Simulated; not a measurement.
# Co2In8Eu2, PBE: a self-consistent calculation at fixed positions

Program: an electronic-structure code (development build), plane waves with its own PAW datasets. The cell is a known structure type with other elements put in, then strained and with its atoms displaced. It was generated, and needn't be a real material.

## Input

Lengths are in Å, energies in eV and positions fractional. Keys for the starting density, mixing and convergence are left out.

```yaml
crystal:
  lattice:
    - [4.477402, -0.068692, -0.017302]
    - [2.368158, -8.630553, 0.082683]
    - [0.028393, 0.079528, -7.31793]
  atoms:
    - { symbol: Co, position: [0.758215, 0.479002, 0.752638] }
    - { symbol: Co, position: [0.233664, 0.525932, 0.255117] }
    - { symbol: In, position: [0.305274, 0.380282, 0.950804] }
    - { symbol: In, position: [0.691265, 0.610782, 0.446045] }
    - { symbol: In, position: [0.697854, 0.621831, 0.053181] }
    - { symbol: In, position: [0.305325, 0.382204, 0.548026] }
    - { symbol: In, position: [0.928073, 0.139899, 0.752981] }
    - { symbol: In, position: [0.057115, 0.865898, 0.259697] }
    - { symbol: Eu, position: [0.126631, 0.758054, 0.751577] }
    - { symbol: Eu, position: [0.889832, 0.235778, 0.25079] }
    - { symbol: In, position: [0.495469, 0.999051, 0.997093] }
    - { symbol: In, position: [0.491781, 0.003518, 0.502333] }
kpoints:
  mp_grid: { grid: [4, 2, 3], shift: [0.0, 0.0, 0.0] }
magnetization:
  spin_polarized: false
scf:
  occupations: { method: fermi_dirac }
  lower_state_search: "off"
hamiltonian:
  pseudopotentials: { kind: paw }
  xc: pbe
basis:
  ecutwfc: 420
```

## Result

- Free energy: -72557.3558 eV per cell, -6046.4463 eV per atom (its zero depends on the PAW datasets)
- Energy extrapolated to zero smearing: -72556.4058 eV per cell
- Valence electrons: 172
- k-points at the start of the run: 14
- Spin: not polarised

Electrons near each atom are the smooth valence density's integral over a sphere (radii in Å: Co 1.39, In 1.40, Eu 1.40). The spheres may overlap, only waves up to 11 Å⁻¹ are summed, and the values aren't ionic charges.

| Atom | Electrons |
|---|---|
| Co 1 | 16.60 |
| Co 2 | 16.62 |
| In 3 | 11.54 |
| In 4 | 11.59 |
| In 5 | 11.56 |
| In 6 | 11.57 |
| In 7 | 11.44 |
| In 8 | 11.45 |
| Eu 9 | 14.70 |
| Eu 10 | 14.71 |
| In 11 | 11.43 |
| In 12 | 11.44 |

Long-wave Fourier components of the smooth valence density, as its integral over the cell times exp(-iG·r), in electrons:

| h k l | d, Å | Re | Im |
|---|---|---|---|
| 0 1 0 | 8.592 | -26.0 | -0.22 |
| 0 0 1 | 7.316 | -0.68 | -0.28 |
| 0 1 -1 | 5.631 | -1.81 | 0.22 |
| 0 1 1 | 5.512 | 2.82 | 0.20 |
| 1 1 0 | 4.364 | 3.29 | -0.80 |
| 1 0 0 | 4.299 | 5.61 | -0.85 |
| 0 2 0 | 4.296 | 23.6 | -1.94 |
| 1 1 1 | 3.752 | 8.44 | 0.18 |
| 1 1 -1 | 3.744 | -11.0 | -1.49 |
| 0 2 -1 | 3.740 | 3.20 | 0.33 |
| 1 0 1 | 3.728 | -8.93 | -0.76 |
| 1 0 -1 | 3.685 | 8.91 | 3.11 |
| 0 2 1 | 3.670 | -6.33 | -0.56 |
| 0 0 2 | 3.658 | -21.9 | 3.33 |

This state isn't known to be the ground state.
